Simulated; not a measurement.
# Ni6MnO8, PBE +U: a self-consistent calculation at fixed positions

Program: an electronic-structure code (development build), plane waves with its own PAW datasets. The cell is a slab in vacuum. It was generated, and needn't be a real material.

## Input

Lengths are in Å, energies in eV and positions fractional. Keys for the starting density, mixing and convergence are left out.

```yaml
crystal:
  lattice:
    - [8.475421, 0.0, 0.0]
    - [0.096793, -5.969758, 0.0]
    - [0.0, 0.0, 18.84057935]
  atoms:
    - { symbol: Ni, position: [0.402142, 0.893185, 0.53292653], spin: 2.0 }
    - { symbol: Ni, position: [0.150151, 0.591892, 0.45896905], spin: 2.0 }
    - { symbol: Ni, position: [0.887274, 0.911059, 0.54884615], spin: 2.0 }
    - { symbol: Ni, position: [0.638217, 0.631817, 0.45858095], spin: 2.0 }
    - { symbol: Ni, position: [0.638135, 0.155025, 0.47764844], spin: 2.0 }
    - { symbol: Ni, position: [0.158394, 0.138491, 0.46428478], spin: 2.0 }
    - { symbol: Mn, position: [0.367559, 0.421323, 0.535841], spin: 4.5 }
    - { symbol: O, position: [0.629113, 0.885659, 0.53799204] }
    - { symbol: O, position: [0.110111, 0.899933, 0.53667841] }
    - { symbol: O, position: [0.599813, 0.436001, 0.53200773] }
    - { symbol: O, position: [0.894164, 0.13473, 0.45115386] }
    - { symbol: O, position: [0.147724, 0.368873, 0.53710217] }
    - { symbol: O, position: [0.394126, 0.103394, 0.45720611] }
    - { symbol: O, position: [0.367478, 0.628054, 0.47424833] }
    - { symbol: O, position: [0.881048, 0.648317, 0.4624418] }
kpoints:
  mp_grid: { grid: [2, 3, 1], shift: [0.5, 0.5, 0.0] }
magnetization:
  spin_polarized: true
scf:
  occupations: { method: fermi_dirac }
hamiltonian:
  pseudopotentials: { kind: paw }
  xc: pbe
  hubbard:
    projectors: all-electron-ortho-atomic
    sites:
      - { species: Mn, l: d, u_eff: 3.13 }
      - { species: Ni, l: d, u_eff: 1.7 }
efield:
  axis: 3
  dipole_correction: true
basis:
  ecutwfc: 420
```

## Result

- Free energy: -43452.7969 eV per cell, -2896.8531 eV per atom (its zero depends on the PAW datasets)
- Energy extrapolated to zero smearing: -43452.7486 eV per cell
- Valence electrons: 171
- k-points at the start of the run: 3
- Spin: collinear
- Total spin moment of the cell: about -8.9 μB

Electrons near each atom are the smooth valence density's integral over a sphere (radii in Å: Ni 1.38, Mn 1.40, O 0.95). The spheres may overlap, only waves up to 11 Å⁻¹ are summed, and the values aren't ionic charges. The spin moments are the program's own, from other spheres that don't overlap.

| Atom | Electrons | Spin moment, μB |
|---|---|---|
| Ni 1 | 17.72 | -1.37 |
| Ni 2 | 17.48 | -1.31 |
| Ni 3 | 17.15 | -1.43 |
| Ni 4 | 17.46 | -1.41 |
| Ni 5 | 17.40 | -1.48 |
| Ni 6 | 17.52 | -1.42 |
| Mn 7 | 15.26 | 2.93 |
| O 8 | 5.59 | -0.32 |
| O 9 | 5.51 | -0.44 |
| O 10 | 5.64 | -0.28 |
| O 11 | 5.34 | -0.79 |
| O 12 | 5.61 | -0.25 |
| O 13 | 5.59 | -0.23 |
| O 14 | 5.79 | -0.15 |
| O 15 | 5.38 | -0.68 |

Long-wave Fourier components of the smooth valence density, as its integral over the cell times exp(-iG·r), in electrons:

| h k l | d, Å | Re | Im |
|---|---|---|---|
| 0 0 1 | 18.841 | -165 | -3.65 |
| 0 0 2 | 9.420 | 147 | 6.99 |
| 1 0 0 | 8.474 | -13.4 | -12.2 |
| 1 0 1 | 7.729 | 13.6 | 10.1 |
| 1 0 -1 | 7.729 | 13.5 | 13.8 |
| 1 0 2 | 6.300 | -14.2 | -7.60 |
| 1 0 -2 | 6.300 | -13.8 | -14.8 |
| 0 0 3 | 6.280 | -120 | -9.79 |
| 0 1 0 | 5.970 | 10.8 | 9.10 |
| 0 1 1 | 5.691 | -13.7 | -2.43 |
| 0 1 -1 | 5.691 | -7.00 | -14.5 |
| 1 0 3 | 5.046 | 15.1 | 4.89 |
| 1 0 -3 | 5.046 | 14.0 | 15.2 |
| 0 1 2 | 5.043 | 15.4 | -4.73 |

A later search on this cell and these settings reached a state 5.4 meV per atom lower, so the state above isn't the ground state.
